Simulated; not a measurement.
# CdBi2As4, PBE: a self-consistent calculation at fixed positions

Program: an electronic-structure code (development build), plane waves with its own PAW datasets. The cell is a known structure type with other elements put in, at an estimated volume. It was generated, and needn't be a real material.

## Input

Lengths are in Å, energies in eV and positions fractional. Keys for the starting density, mixing and convergence are left out.

```yaml
crystal:
  lattice:
    - [0.0, 5.809541, 0.0]
    - [5.809541, 0.0, 0.0]
    - [2.90477, 2.90477, -5.805327]
  atoms:
    - { symbol: Cd, position: [0.0, 0.0, 0.0] }
    - { symbol: Bi, position: [0.5, 0.5, 0.0] }
    - { symbol: Bi, position: [0.75, 0.25, 0.5] }
    - { symbol: As, position: [0.37, 0.39, 0.74] }
    - { symbol: As, position: [0.61, 0.11, 0.26] }
    - { symbol: As, position: [0.89, 0.87, 0.74] }
    - { symbol: As, position: [0.13, 0.63, 0.26] }
kpoints:
  mp_grid: { grid: [4, 4, 3], shift: [0.5, 0.5, 0.5] }
magnetization:
  spin_polarized: false
scf:
  occupations: { method: methfessel_paxton, width: 0.0216 }
  lower_state_search: "off"
hamiltonian:
  pseudopotentials: { kind: paw }
  xc: pbe
basis:
  ecutwfc: 420
```

## Result

- Free energy: -52468.5835 eV per cell, -7495.5119 eV per atom (its zero depends on the PAW datasets)
- Energy extrapolated to zero smearing: -52468.5835 eV per cell
- Valence electrons: 110
- k-points at the start of the run: 24
- Spin: not polarised

Electrons near each atom are the smooth valence density's integral over a sphere (radii in Å: Cd 1.40, Bi 1.40, As 1.40). The spheres may overlap, only waves up to 11 Å⁻¹ are summed, and the values aren't ionic charges.

| Atom | Electrons |
|---|---|
| Cd 1 | 18.96 |
| Bi 2 | 13.07 |
| Bi 3 | 13.08 |
| As 4 | 14.15 |
| As 5 | 14.14 |
| As 6 | 14.15 |
| As 7 | 14.15 |

Long-wave Fourier components of the smooth valence density, as its integral over the cell times exp(-iG·r), in electrons:

| h k l | d, Å | Re | Im |
|---|---|---|---|
| 0 0 1 | 5.805 | 14.3 | 0.00 |
| 0 1 0 | 5.196 | 5.55 | -9.22 |
| 0 1 1 | 5.196 | 5.55 | 9.22 |
| 1 0 0 | 5.196 | 5.55 | 9.22 |
| 1 0 1 | 5.196 | 5.55 | -9.22 |
| 1 -1 0 | 4.108 | 15.6 | 0.00 |
| 1 1 1 | 4.108 | 15.6 | 0.00 |
| 1 -1 1 | 3.353 | 32.0 | 42.9 |
| 1 -1 -1 | 3.353 | 32.0 | -42.9 |
| 1 1 0 | 3.353 | 32.0 | 42.9 |
| 1 1 2 | 3.353 | 32.1 | -42.9 |
| 0 1 -1 | 3.221 | 5.71 | 9.97 |
| 1 0 -1 | 3.221 | 5.71 | -9.97 |
| 0 1 2 | 3.221 | 5.71 | -9.97 |

This state isn't known to be the ground state.
